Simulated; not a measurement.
# Bi4Y2I2O8, BLYP: a self-consistent calculation at fixed positions

Program: an electronic-structure code (development build), plane waves with its own PAW datasets. The cell is a slab in vacuum. It was generated, and needn't be a real material.

## Input

Lengths are in Å, energies in eV and positions fractional. Keys for the starting density, mixing and convergence are left out.

```yaml
crystal:
  lattice:
    - [4.057498, 0.0, 0.0]
    - [-0.137589, 9.695789, 0.0]
    - [0.0, 0.0, 17.623039]
  atoms:
    - { symbol: Bi, position: [0.476996, 0.726618, 0.053264] }
    - { symbol: Bi, position: [0.477013, 0.767771, 0.268997] }
    - { symbol: Bi, position: [0.517287, 0.271498, 0.044966] }
    - { symbol: Bi, position: [0.507314, 0.295976, 0.262032] }
    - { symbol: "Y", position: [0.009555, 0.003673, 0.168533] }
    - { symbol: "Y", position: [0.015054, 0.054279, 0.3844] }
    - { symbol: I, position: [0.053, 0.524505, 0.164076] }
    - { symbol: I, position: [0.923171, 0.512083, 0.388248] }
    - { symbol: O, position: [0.047288, 0.842638, 0.05317] }
    - { symbol: O, position: [0.054121, 0.885321, 0.289709] }
    - { symbol: O, position: [0.510163, 0.888633, 0.156561] }
    - { symbol: O, position: [0.458403, 0.903542, 0.378982] }
    - { symbol: O, position: [0.014443, 0.136614, 0.06965] }
    - { symbol: O, position: [0.979042, 0.174621, 0.282691] }
    - { symbol: O, position: [0.548022, 0.164882, 0.150754] }
    - { symbol: O, position: [0.481634, 0.173462, 0.391104] }
kpoints:
  mp_grid: { grid: [5, 2, 1], shift: [0.0, 0.5, 0.0] }
magnetization:
  spin_polarized: false
scf:
  occupations: { method: cold, width: 0.052 }
  lower_state_search: "off"
hamiltonian:
  pseudopotentials: { kind: paw }
  xc: blyp
basis:
  ecutwfc: 420
```

## Result

- Free energy: -77042.9648 eV per cell, -4815.1853 eV per atom (its zero depends on the PAW datasets)
- Energy extrapolated to zero smearing: -77042.9636 eV per cell
- Valence electrons: 164
- k-points at the start of the run: 5
- Spin: not polarised

Electrons near each atom are the smooth valence density's integral over a sphere (radii in Å: Bi 1.40, Y 1.40, I 1.40, O 0.95). The spheres may overlap, only waves up to 11 Å⁻¹ are summed, and the values aren't ionic charges.

| Atom | Electrons |
|---|---|
| Bi 1 | 12.66 |
| Bi 2 | 12.72 |
| Bi 3 | 12.64 |
| Bi 4 | 12.56 |
| Y 5 | 8.87 |
| Y 6 | 8.92 |
| I 7 | 15.12 |
| I 8 | 15.03 |
| O 9 | 5.57 |
| O 10 | 5.66 |
| O 11 | 5.66 |
| O 12 | 5.52 |
| O 13 | 5.54 |
| O 14 | 5.66 |
| O 15 | 5.64 |
| O 16 | 5.54 |

Long-wave Fourier components of the smooth valence density, as the integral over the cell of the density times exp(-iG·r), in electrons:

| h k l | d, Å | Re | Im |
|---|---|---|---|
| 0 0 1 | 17.623 | 24.1 | -113 |
| 0 1 0 | 9.696 | 10.6 | -3.43 |
| 0 0 2 | 8.812 | -18.0 | -9.64 |
| 0 1 1 | 8.495 | 0.23 | -5.00 |
| 0 1 -1 | 8.495 | 4.23 | 11.4 |
| 0 1 2 | 6.521 | 0.89 | -0.77 |
| 0 1 -2 | 6.521 | -6.90 | -0.24 |
| 0 0 3 | 5.874 | 18.0 | -30.1 |
| 0 1 3 | 5.024 | 3.49 | -1.97 |
| 0 1 -3 | 5.024 | 6.76 | 0.00 |
| 0 2 0 | 4.848 | -9.90 | -1.26 |
| 0 2 1 | 4.674 | -23.0 | 2.74 |
| 0 2 -1 | 4.674 | -25.7 | -0.38 |
| 0 0 4 | 4.406 | -15.2 | -13.9 |

This state isn't known to be the ground state.
